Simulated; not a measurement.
# FeSb, a composed functional: a self-consistent calculation at fixed positions

Program: an electronic-structure code (development build), plane waves with its own PAW datasets. The cell is a known structure type with other elements put in, at an estimated volume. It was generated, and needn't be a real material.

## Input

Lengths are in Å, energies in eV and positions fractional. Keys for the starting density, mixing and convergence are left out.

```yaml
crystal:
  lattice:
    - [0.0, 2.972299, 2.972299]
    - [2.972299, 0.0, 2.972299]
    - [2.972299, 2.972299, 0.0]
  atoms:
    - { symbol: Fe, position: [0.0, 0.0, 0.0], spin: 4.0 }
    - { symbol: Sb, position: [0.25, 0.25, 0.25] }
kpoints:
  mp_grid: { grid: [5, 5, 5], shift: [0, 0, 0] }
magnetization:
  spin_polarized: true
scf:
  occupations: { method: fermi_dirac }
hamiltonian:
  pseudopotentials: { kind: paw }
  xc:
    exchange: pbe
    correlation: pbe
    exx: { coeff: 0.422, omega: 0.186 }
basis:
  ecutwfc: 420
```

## Result

- Free energy: -10969.6692 eV per cell, -5484.8346 eV per atom (its zero depends on the PAW datasets)
- Energy extrapolated to zero smearing: -10969.6609 eV per cell
- Valence electrons: 31
- k-points at the start of the run: 10
- Spin: collinear
- Total spin moment of the cell: about 3.0 μB

Electrons near each atom are the smooth valence density's integral over a sphere (radii in Å: Fe 1.40, Sb 1.40). The spheres may overlap, only waves up to 11 Å⁻¹ are summed, and the values aren't ionic charges. The spin moments are the program's own, from other spheres that don't overlap.

| Atom | Electrons | Spin moment, μB |
|---|---|---|
| Fe 1 | 15.33 | 3.44 |
| Sb 2 | 13.33 | -0.29 |

Long-wave Fourier components of the smooth valence density, as the integral over the cell of the density times exp(-iG·r), in electrons:

| h k l | d, Å | Re | Im |
|---|---|---|---|
| 0 1 0 | 3.432 | 12.1 | -9.87 |
| 1 0 0 | 3.432 | 12.1 | -9.87 |
| 1 1 1 | 3.432 | 12.1 | 9.87 |
| 0 0 1 | 3.432 | 12.1 | -9.87 |
| 0 1 1 | 2.972 | 2.53 | 0.00 |
| 1 0 1 | 2.972 | 2.41 | 0.00 |
| 1 1 0 | 2.972 | 2.41 | 0.00 |
| 0 1 -1 | 2.102 | 14.9 | 0.00 |
| 1 0 -1 | 2.102 | 15.1 | 0.00 |
| 1 1 2 | 2.102 | 15.1 | 0.00 |
| 1 2 1 | 2.102 | 15.1 | 0.00 |
| 1 -1 0 | 2.102 | 15.1 | 0.00 |
| 2 1 1 | 2.102 | 14.9 | 0.00 |
| 0 2 1 | 1.792 | 7.64 | 5.03 |

This state isn't known to be the ground state.
